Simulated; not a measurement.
# Ni2Al2Ge2, a composed functional: a self-consistent calculation at fixed positions

Program: an electronic-structure code (development build), plane waves with its own PAW datasets. The cell is a known structure type with other elements put in, then strained and with its atoms displaced. It was generated, and needn't be a real material.

## Input

Lengths are in Å, energies in eV and positions fractional. Keys for the starting density, mixing and convergence are left out.

```yaml
crystal:
  lattice:
    - [3.938911, -0.001418, 0.002865]
    - [-0.001418, 3.922607, -0.014647]
    - [0.004343, -0.022203, 5.971609]
  atoms:
    - { symbol: Ni, position: [0.005583, 0.001405, 0.995024] }
    - { symbol: Ni, position: [0.521761, 0.531969, 0.977241] }
    - { symbol: Al, position: [0.506799, 0.979564, 0.704055] }
    - { symbol: Al, position: [0.018633, 0.521736, 0.27635] }
    - { symbol: Ge, position: [0.488225, 0.964986, 0.287734] }
    - { symbol: Ge, position: [0.027256, 0.551489, 0.706085] }
kpoints:
  mp_grid: { grid: [5, 5, 3], shift: [0.5, 0.0, 0.0] }
magnetization:
  spin_polarized: false
scf:
  occupations: { method: fermi_dirac, width: 0.0241 }
  lower_state_search: "off"
hamiltonian:
  pseudopotentials: { kind: paw }
  xc: { exchange: b88, correlation: none }
basis:
  ecutwfc: 420
```

## Result

- Free energy: -21201.0010 eV per cell, -3533.5002 eV per atom (its zero depends on the PAW datasets)
- Energy extrapolated to zero smearing: -21200.9976 eV per cell
- Valence electrons: 70
- k-points at the start of the run: 38
- Spin: not polarised

Electrons near each atom are the smooth valence density's integral over a sphere (radii in Å: Ni 1.38, Al 1.40, Ge 1.40). The spheres may overlap, only waves up to 11 Å⁻¹ are summed, and the values aren't ionic charges.

| Atom | Electrons |
|---|---|
| Ni 1 | 17.77 |
| Ni 2 | 17.80 |
| Al 3 | 2.29 |
| Al 4 | 2.21 |
| Ge 5 | 13.12 |
| Ge 6 | 13.16 |

Long-wave Fourier components of the smooth valence density, as its integral over the cell times exp(-iG·r), in electrons:

| h k l | d, Å | Re | Im |
|---|---|---|---|
| 0 0 1 | 5.971 | 25.9 | 2.72 |
| 1 0 0 | 3.939 | -0.01 | -1.26 |
| 0 1 0 | 3.922 | 0.62 | 9.15 |
| 1 0 1 | 3.290 | 0.56 | 18.7 |
| 0 1 -1 | 3.290 | 2.00 | 20.4 |
| 1 0 -1 | 3.286 | -0.57 | -14.5 |
| 0 1 1 | 3.267 | -0.72 | -17.9 |
| 0 0 2 | 2.986 | 9.00 | 3.95 |
| 1 -1 0 | 2.780 | 7.24 | 0.51 |
| 1 1 0 | 2.778 | 7.84 | -3.17 |
| 1 -1 1 | 2.527 | 31.5 | 2.78 |
| 1 1 -1 | 2.523 | 33.8 | -7.94 |
| 1 1 1 | 2.515 | 22.3 | -2.38 |
| 1 -1 -1 | 2.514 | 26.7 | -1.73 |

This state isn't known to be the ground state.
